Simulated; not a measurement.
# DyBrBi2O4, PBE: a self-consistent calculation at fixed positions

Program: an electronic-structure code (development build), plane waves with its own PAW datasets. The cell is strained, with displaced atoms. It was generated, and needn't be a real material.

## Input

Lengths are in Å, energies in eV and positions fractional. Keys for the starting density, mixing and convergence are left out.

```yaml
crystal:
  lattice:
    - [3.798473, 0.010509, 0.014888]
    - [0.010509, 3.85989, 0.024458]
    - [0.035157, 0.057755, 8.867321]
  atoms:
    - { symbol: Dy, position: [0.009015, 0.992908, 0.994732] }
    - { symbol: Br, position: [0.045785, 0.024735, 0.488412] }
    - { symbol: Bi, position: [0.48808, 0.502062, 0.709498] }
    - { symbol: Bi, position: [0.49631, 0.543449, 0.255908] }
    - { symbol: O, position: [0.484874, 0.994164, 0.841764] }
    - { symbol: O, position: [0.041502, 0.493008, 0.840948] }
    - { symbol: O, position: [0.499324, 0.020741, 0.156161] }
    - { symbol: O, position: [0.977174, 0.465342, 0.149216] }
kpoints:
  mp_grid: { grid: [5, 5, 2], shift: [0.5, 0.0, 0.5] }
magnetization:
  spin_polarized: false
scf:
  occupations: { method: fermi_dirac }
  lower_state_search: "off"
hamiltonian:
  pseudopotentials: { kind: paw }
  xc: pbe
basis:
  ecutwfc: 420
```

## Result

- Free energy: -40451.4364 eV per cell, -5056.4296 eV per atom (its zero depends on the PAW datasets)
- Energy extrapolated to zero smearing: -40451.0932 eV per cell
- Valence electrons: 81
- k-points at the start of the run: 25
- Spin: not polarised

Electrons near each atom are the smooth valence density's integral over a sphere (radii in Å: Dy 1.40, Br 1.40, Bi 1.40, O 0.95). The spheres may overlap, only waves up to 11 Å⁻¹ are summed, and the values aren't ionic charges.

| Atom | Electrons |
|---|---|
| Dy 1 | 18.00 |
| Br 2 | 6.11 |
| Bi 3 | 12.81 |
| Bi 4 | 13.02 |
| O 5 | 5.69 |
| O 6 | 5.72 |
| O 7 | 5.78 |
| O 8 | 5.76 |

Long-wave Fourier components of the smooth valence density, as the integral over the cell of the density times exp(-iG·r), in electrons:

| h k l | d, Å | Re | Im |
|---|---|---|---|
| 0 0 1 | 8.867 | 21.4 | -0.02 |
| 0 0 2 | 4.433 | -7.68 | -2.92 |
| 0 1 0 | 3.860 | -0.20 | 0.94 |
| 1 0 0 | 3.798 | -0.92 | -4.00 |
| 0 1 1 | 3.556 | 13.9 | 0.05 |
| 0 1 -1 | 3.522 | 12.1 | 0.10 |
| 1 0 1 | 3.501 | 15.6 | 0.48 |
| 1 0 -1 | 3.482 | 10.8 | -0.71 |
| 0 0 3 | 2.955 | -1.49 | 1.81 |
| 0 1 2 | 2.930 | 27.3 | 2.98 |
| 1 0 2 | 2.896 | 31.3 | 3.70 |
| 0 1 -2 | 2.893 | 29.9 | -5.81 |
| 1 0 -2 | 2.873 | 27.1 | -4.33 |
| 1 1 0 | 2.715 | 11.2 | -3.07 |

This state isn't known to be the ground state. Spin polarisation was switched off, and a magnetic state may lie much lower.
